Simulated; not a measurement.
# Cu2S3Ca, r2SCAN: a self-consistent calculation at fixed positions

Program: an electronic-structure code (development build), plane waves with its own PAW datasets. The system is an isolated atom, molecule or cluster in a periodic box.

## Input

Lengths are in Å, energies in eV and positions fractional. Keys for the starting density, mixing and convergence are left out.

```yaml
crystal:
  lattice:
    - [12.58389, 0.0, 0.0]
    - [0.0, 12.58389, 0.0]
    - [0.0, 0.0, 12.58389]
  atoms:
    - { symbol: Cu, position: [0.5, 0.5, 0.5] }
    - { symbol: S, position: [0.350925487, 0.586068208, 0.560598336] }
    - { symbol: S, position: [0.649014895, 0.586068208, 0.560598336] }
    - { symbol: S, position: [0.5, 0.5, 0.317494334] }
    - { symbol: Cu, position: [0.350925487, 0.586068208, 0.37809267] }
    - { symbol: Ca, position: [0.649029799, 0.413957608, 0.685802326] }
kpoints:
  mp_grid: { grid: [1, 1, 1], shift: [0.0, 0.0, 0.0] }
magnetization:
  spin_polarized: false
scf:
  occupations: { method: gaussian, width: 0.1046 }
  lower_state_search: "off"
hamiltonian:
  pseudopotentials: { kind: paw }
  xc: r2scan
basis:
  ecutwfc: 500
```

## Result

- Free energy: -17797.8001 eV per cell, -2966.3000 eV per atom (its zero depends on the PAW datasets)
- Energy extrapolated to zero smearing: -17797.7649 eV per cell
- Valence electrons: 66
- k-points at the start of the run: 1
- Spin: not polarised

Electrons near each atom are the smooth valence density's integral over a sphere (radii in Å: Cu 1.40, S 1.32, Ca 1.40). The spheres may overlap, only waves up to 11 Å⁻¹ are summed, and the values aren't ionic charges.

| Atom | Electrons |
|---|---|
| Cu 1 | 18.54 |
| S 2 | 5.15 |
| S 3 | 5.15 |
| S 4 | 5.15 |
| Cu 5 | 18.27 |
| Ca 6 | 8.33 |

Long-wave Fourier components of the smooth valence density, as its integral over the cell times exp(-iG·r), in electrons:

| h k l | d, Å | Re | Im |
|---|---|---|---|
| 0 0 1 | 12.584 | -49.3 | -5.77 |
| 0 1 0 | 12.584 | -58.5 | 11.3 |
| 1 0 0 | 12.584 | -48.0 | -7.80 |
| 0 1 1 | 8.898 | 52.1 | -4.87 |
| 0 1 -1 | 8.898 | 36.0 | -16.1 |
| 1 0 1 | 8.898 | 20.4 | 13.3 |
| 1 0 -1 | 8.898 | 53.1 | 2.21 |
| 1 1 0 | 8.898 | 54.2 | 0.10 |
| 1 -1 0 | 8.898 | 32.6 | 13.1 |
| 1 1 1 | 7.265 | -31.1 | -7.92 |
| 1 1 -1 | 7.265 | -49.2 | 6.89 |
| 1 -1 1 | 7.265 | -8.41 | -15.7 |
| 1 -1 -1 | 7.265 | -45.5 | -9.29 |
| 0 0 2 | 6.292 | 17.0 | 8.24 |

This state isn't known to be the ground state.
